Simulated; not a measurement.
# La3Ge8Si4Li2, a composed functional: a self-consistent calculation at fixed positions

Program: an electronic-structure code (development build), plane waves with its own PAW datasets. The cell is a crystal's, with a point defect. It was generated, and needn't be a real material.

## Input

Lengths are in Å, energies in eV and positions fractional. Keys for the starting density, mixing and convergence are left out.

```yaml
crystal:
  lattice:
    - [4.240449, -0.103191, 4.40918]
    - [2.524806, -10.215893, -0.135111]
    - [4.386772, -0.186508, -4.547996]
  atoms:
    - { symbol: La, position: [0.088814, 0.664251, 0.094414] }
    - { symbol: La, position: [0.580225, 0.681641, 0.595101] }
    - { symbol: La, position: [0.416748, 0.333232, 0.415748] }
    - { symbol: Ge, position: [0.285934, 0.88643, 0.775986] }
    - { symbol: Ge, position: [0.774436, 0.886219, 0.279535] }
    - { symbol: Ge, position: [0.231919, 0.111538, 0.720855] }
    - { symbol: Ge, position: [0.708793, 0.117585, 0.205876] }
    - { symbol: Ge, position: [0.240082, 0.10916, 0.232851] }
    - { symbol: Ge, position: [0.719034, 0.106195, 0.712744] }
    - { symbol: Ge, position: [0.272162, 0.891301, 0.268995] }
    - { symbol: Ge, position: [0.790245, 0.894989, 0.793412] }
    - { symbol: Si, position: [0.390137, 0.43318, 0.892397] }
    - { symbol: Si, position: [0.886, 0.438391, 0.391112] }
    - { symbol: Si, position: [0.090458, 0.573876, 0.601248] }
    - { symbol: Si, position: [0.607722, 0.577147, 0.117233] }
    - { symbol: Li, position: [0.003273, 0.99857, 0.00084] }
    - { symbol: Li, position: [0.49938, 0.989058, 0.526023] }
kpoints:
  mp_grid: { grid: [3, 2, 3], shift: [0.0, 0.5, 0.0] }
magnetization:
  spin_polarized: false
scf:
  occupations: { method: gaussian, width: 0.0574 }
  lower_state_search: "off"
hamiltonian:
  pseudopotentials: { kind: paw }
  xc: { exchange: rpw86, correlation: vwn5 }
basis:
  ecutwfc: 420
```

## Result

- Free energy: -57081.3284 eV per cell, -3357.7252 eV per atom (its zero depends on the PAW datasets)
- Energy extrapolated to zero smearing: -57081.3151 eV per cell
- Valence electrons: 167
- k-points at the start of the run: 9
- Spin: not polarised

Electrons near each atom are the smooth valence density's integral over a sphere (radii in Å: La 1.40, Ge 1.40, Si 1.40, Li 1.40). The spheres may overlap, only waves up to 11 Å⁻¹ are summed, and the values aren't ionic charges.

| Atom | Electrons |
|---|---|
| La 1 | 8.28 |
| La 2 | 8.29 |
| La 3 | 8.25 |
| Ge 4 | 13.12 |
| Ge 5 | 13.02 |
| Ge 6 | 13.00 |
| Ge 7 | 12.91 |
| Ge 8 | 13.04 |
| Ge 9 | 13.21 |
| Ge 10 | 13.17 |
| Ge 11 | 13.28 |
| Si 12 | 3.07 |
| Si 13 | 3.21 |
| Si 14 | 3.21 |
| Si 15 | 3.23 |
| Li 16 | 3.51 |
| Li 17 | 3.62 |

Long-wave Fourier components of the smooth valence density, as its integral over the cell times exp(-iG·r), in electrons:

| h k l | d, Å | Re | Im |
|---|---|---|---|
| 0 1 0 | 10.124 | 61.0 | 9.35 |
| 0 0 1 | 6.171 | -6.08 | -4.31 |
| 1 0 0 | 6.008 | -10.1 | -4.83 |
| 0 1 1 | 5.856 | 0.20 | 9.95 |
| 1 1 0 | 5.646 | -2.82 | 9.45 |
| 0 2 0 | 5.062 | 16.4 | -5.79 |
| 0 1 -1 | 4.830 | 6.67 | 2.63 |
| 1 -1 0 | 4.793 | 3.29 | -5.65 |
| 1 0 -1 | 4.476 | 15.6 | 1.16 |
| 0 2 1 | 4.403 | 5.96 | -0.96 |
| 1 2 0 | 4.281 | 5.92 | -0.96 |
| 1 1 1 | 4.271 | 14.0 | 7.56 |
| 1 0 1 | 4.152 | 10.5 | -3.30 |
| 1 -1 -1 | 4.121 | 5.49 | -4.78 |

This state isn't known to be the ground state.
